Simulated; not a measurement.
# Se4Cu2Al2, PBE: a self-consistent calculation at fixed positions

Program: an electronic-structure code (development build), plane waves with its own PAW datasets. The cell is strained, with displaced atoms. It was generated, and needn't be a real material.

## Input

Lengths are in Å, energies in eV and positions fractional. Keys for the starting density, mixing and convergence are left out.

```yaml
crystal:
  lattice:
    - [-0.051064, 5.641147, -0.004696]
    - [5.628883, -0.051064, -0.00424]
    - [2.793032, 2.799607, -5.597286]
  atoms:
    - { symbol: Se, position: [0.362076, 0.364534, 0.724355] }
    - { symbol: Se, position: [0.600962, 0.181473, 0.269089] }
    - { symbol: Se, position: [0.91447, 0.890325, 0.715616] }
    - { symbol: Se, position: [0.146814, 0.644413, 0.22821] }
    - { symbol: Cu, position: [0.026173, 0.002847, 0.020602], spin: 1, spin_axis: [-0.35051, -0.79359, -0.49736] }
    - { symbol: Cu, position: [0.745688, 0.266753, 0.513314], spin: 1, spin_axis: [-0.26797, 0.37534, 0.88731] }
    - { symbol: Al, position: [0.510716, 0.511436, 0.003336] }
    - { symbol: Al, position: [0.247109, 0.800997, 0.50558] }
kpoints:
  mp_grid: { grid: [4, 4, 3], shift: [0.0, 0.5, 0.0] }
magnetization:
  noncollinear: true
  spin_orbit: false
scf:
  occupations: { method: gaussian, width: 0.0229 }
hamiltonian:
  pseudopotentials: { kind: paw }
  xc: pbe
basis:
  ecutwfc: 420
```

## Result

- Free energy: -36204.7317 eV per cell, -4525.5915 eV per atom (its zero depends on the PAW datasets)
- Energy extrapolated to zero smearing: -36204.7317 eV per cell
- Valence electrons: 108
- k-points at the start of the run: 24
- Spin: spinor wavefunctions, with every site's spin moment under 0.01 μB

Electrons near each atom are the smooth valence density's integral over a sphere (radii in Å: Se 1.40, Cu 1.40, Al 1.40). The spheres may overlap, only waves up to 11 Å⁻¹ are summed, and the values aren't ionic charges.

| Atom | Electrons |
|---|---|
| Se 1 | 15.17 |
| Se 2 | 15.26 |
| Se 3 | 15.29 |
| Se 4 | 15.23 |
| Cu 5 | 18.56 |
| Cu 6 | 18.67 |
| Al 7 | 2.15 |
| Al 8 | 2.48 |

Long-wave Fourier components of the smooth valence density, as the integral over the cell of the density times exp(-iG·r), in electrons:

| h k l | d, Å | Re | Im |
|---|---|---|---|
| 0 0 1 | 5.593 | -5.15 | -1.05 |
| 1 0 1 | 5.040 | 15.9 | -17.1 |
| 1 0 0 | 5.033 | 15.0 | 6.53 |
| 0 1 1 | 5.031 | 15.4 | 19.8 |
| 0 1 0 | 5.025 | 13.0 | -19.0 |
| 1 -1 0 | 4.021 | 1.47 | -12.6 |
| 1 1 1 | 3.948 | -0.60 | -9.93 |
| 1 -1 1 | 3.265 | 22.3 | 41.6 |
| 1 -1 -1 | 3.264 | 30.1 | -39.5 |
| 1 1 2 | 3.229 | 30.8 | -53.7 |
| 1 1 0 | 3.222 | 38.3 | 40.1 |
| 1 0 2 | 3.113 | 11.2 | 7.43 |
| 0 1 2 | 3.111 | 16.4 | -13.2 |
| 1 0 -1 | 3.108 | 16.4 | -21.2 |

This state isn't known to be the ground state.
